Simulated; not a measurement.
# Ga2SiMn3Tm3, a composed functional: a self-consistent calculation at fixed positions

Program: an electronic-structure code (development build), plane waves with its own PAW datasets. The cell is a crystal's, with a point defect. It was generated, and needn't be a real material.

## Input

Lengths are in Å, energies in eV and positions fractional. Keys for the starting density, mixing and convergence are left out.

```yaml
crystal:
  lattice:
    - [3.527171, 6.008807, -0.030498]
    - [-3.489172, 5.986869, 0.014616]
    - [-0.02754, -0.005598, 4.265603]
  atoms:
    - { symbol: Ga, position: [0.356544, 0.35946, 0.039226] }
    - { symbol: Ga, position: [0.657323, 0.68352, 0.016137] }
    - { symbol: Si, position: [0.985213, 0.998303, 0.488169] }
    - { symbol: Mn, position: [0.2401, 0.781124, 0.983273] }
    - { symbol: Tm, position: [0.760461, 0.011819, 0.960705] }
    - { symbol: Mn, position: [0.984003, 0.261838, 0.011626] }
    - { symbol: Tm, position: [0.548321, 0.469525, 0.517097] }
    - { symbol: Tm, position: [0.41716, 0.983399, 0.501322] }
    - { symbol: Mn, position: [0.975373, 0.535169, 0.485483] }
kpoints:
  mp_grid: { grid: [3, 3, 4], shift: [0.0, 0.5, 0.0] }
magnetization:
  spin_polarized: false
scf:
  occupations: { method: fermi_dirac }
  lower_state_search: "off"
hamiltonian:
  pseudopotentials: { kind: paw }
  xc: { exchange: { rpw86: 0.79, b88: 0.21 }, correlation: pbe }
basis:
  ecutwfc: 420
```

## Result

- Free energy: -58935.5931 eV per cell, -6548.3992 eV per atom (its zero depends on the PAW datasets)
- Energy extrapolated to zero smearing: -58934.8992 eV per cell
- Valence electrons: 144
- k-points at the start of the run: 19
- Spin: not polarised

Electrons near each atom are the smooth valence density's integral over a sphere (radii in Å: Ga 1.40, Si 1.40, Mn 1.40, Tm 1.40). The spheres may overlap, only waves up to 11 Å⁻¹ are summed, and the values aren't ionic charges.

| Atom | Electrons |
|---|---|
| Ga 1 | 12.14 |
| Ga 2 | 12.25 |
| Si 3 | 3.35 |
| Mn 4 | 14.35 |
| Tm 5 | 21.22 |
| Mn 6 | 14.17 |
| Tm 7 | 20.97 |
| Tm 8 | 20.95 |
| Mn 9 | 13.99 |

Long-wave Fourier components of the smooth valence density, as its integral over the cell times exp(-iG·r), in electrons:

| h k l | d, Å | Re | Im |
|---|---|---|---|
| 1 0 0 | 6.073 | -19.0 | 7.22 |
| 0 1 0 | 6.040 | -0.10 | 1.17 |
| 1 1 0 | 5.998 | 1.07 | -6.56 |
| 0 0 1 | 4.265 | 12.1 | 2.09 |
| 1 0 -1 | 3.511 | 24.3 | 10.1 |
| 1 -1 0 | 3.508 | -3.06 | 8.15 |
| 0 1 1 | 3.500 | 14.9 | 4.74 |
| 2 1 0 | 3.483 | -15.7 | -1.54 |
| 1 1 -1 | 3.480 | 16.1 | 10.2 |
| 1 1 1 | 3.472 | 10.2 | 21.0 |
| 1 0 1 | 3.470 | 15.7 | 7.15 |
| 0 1 -1 | 3.468 | 19.0 | -6.51 |
| 1 2 0 | 3.465 | -2.77 | 6.21 |
| 2 0 0 | 3.036 | 10.5 | 11.6 |

This state isn't known to be the ground state.
